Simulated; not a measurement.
# Cs2FeF6Na, PBE +U: a self-consistent calculation at fixed positions

Program: an electronic-structure code (development build), plane waves with its own PAW datasets. The cell matches entry 1540079 of the Crystallography Open Database, at 1.002 times its volume per atom.

## Input

Lengths are in Å, energies in eV and positions fractional. Keys for the starting density, mixing and convergence are left out.

```yaml
crystal:
  lattice:
    - [0.0, 4.37247154, 4.37247154]
    - [4.37247154, 0.0, 4.37247154]
    - [4.37247154, 4.37247154, 0.0]
  atoms:
    - { symbol: Cs, position: [0.25, 0.25, 0.25] }
    - { symbol: Cs, position: [0.75, 0.75, 0.75] }
    - { symbol: Fe, position: [0.0, 0.0, 0.0] }
    - { symbol: F, position: [0.7769, 0.2231, 0.2231] }
    - { symbol: F, position: [0.2231, 0.7769, 0.2231] }
    - { symbol: F, position: [0.2231, 0.7769, 0.7769] }
    - { symbol: F, position: [0.7769, 0.2231, 0.7769] }
    - { symbol: F, position: [0.2231, 0.2231, 0.7769] }
    - { symbol: F, position: [0.7769, 0.7769, 0.2231] }
    - { symbol: Na, position: [0.5, 0.5, 0.5] }
kpoints:
  mp_grid: { grid: [4, 4, 4], shift: [0.0, 0.0, 0.0] }
magnetization:
  spin_polarized: true
scf:
  occupations: { method: fermi_dirac, width: 0.0968 }
hamiltonian:
  pseudopotentials: { kind: paw }
  xc: pbe
  hubbard:
    projectors: all-electron-ortho-atomic
    sites: [{ species: Fe, l: d, u_eff: 1.44 }]
basis:
  ecutwfc: 420
```

## Result

- Free energy: -22167.5029 eV per cell, -2216.7503 eV per atom (its zero depends on the PAW datasets)
- Energy extrapolated to zero smearing: -22167.5029 eV per cell
- Valence electrons: 85
- k-points at the start of the run: 8
- Spin: collinear
- Total spin moment of the cell: about 5.0 μB

Electrons near each atom are the smooth valence density's integral over a sphere (radii in Å: Cs 1.40, Fe 1.40, F 0.96, Na 1.40). The spheres may overlap, only waves up to 11 Å⁻¹ are summed, and the values aren't ionic charges. The spin moments are the program's own, from other spheres that don't overlap.

| Atom | Electrons | Spin moment, μB |
|---|---|---|
| Cs 1 | 6.72 | 0.00 |
| Cs 2 | 6.72 | 0.00 |
| Fe 3 | 15.93 | 3.95 |
| F 4 | 6.71 | 0.11 |
| F 5 | 6.71 | 0.11 |
| F 6 | 6.71 | 0.11 |
| F 7 | 6.71 | 0.11 |
| F 8 | 6.71 | 0.11 |
| F 9 | 6.71 | 0.11 |
| Na 10 | 8.26 | 0.01 |

Eigenvalues of the Hubbard occupation matrices (spin up; spin down):

- Fe 3 3d: 0.99 0.99 1.00 1.00 1.00; 0.11 0.11 0.11 0.23 0.23

Long-wave Fourier components of the smooth valence density, as the integral over the cell of the density times exp(-iG·r), in electrons:

| h k l | d, Å | Re | Im |
|---|---|---|---|
| 0 0 1 | 5.049 | 12.4 | 0.00 |
| 0 1 0 | 5.049 | 12.4 | 0.00 |
| 1 0 0 | 5.049 | 12.4 | 0.00 |
| 1 1 1 | 5.049 | 12.4 | 0.00 |
| 0 1 1 | 4.372 | 23.5 | 0.00 |
| 1 0 1 | 4.372 | 23.5 | 0.00 |
| 1 1 0 | 4.372 | 23.5 | 0.00 |
| 0 1 -1 | 3.092 | 14.4 | 0.00 |
| 1 0 -1 | 3.092 | 14.4 | 0.00 |
| 1 1 2 | 3.092 | 14.4 | 0.00 |
| 1 2 1 | 3.092 | 14.4 | 0.00 |
| 1 -1 0 | 3.092 | 14.4 | 0.00 |
| 2 1 1 | 3.092 | 14.4 | 0.00 |
| 0 1 2 | 2.637 | 2.47 | 0.00 |

This state isn't known to be the ground state.
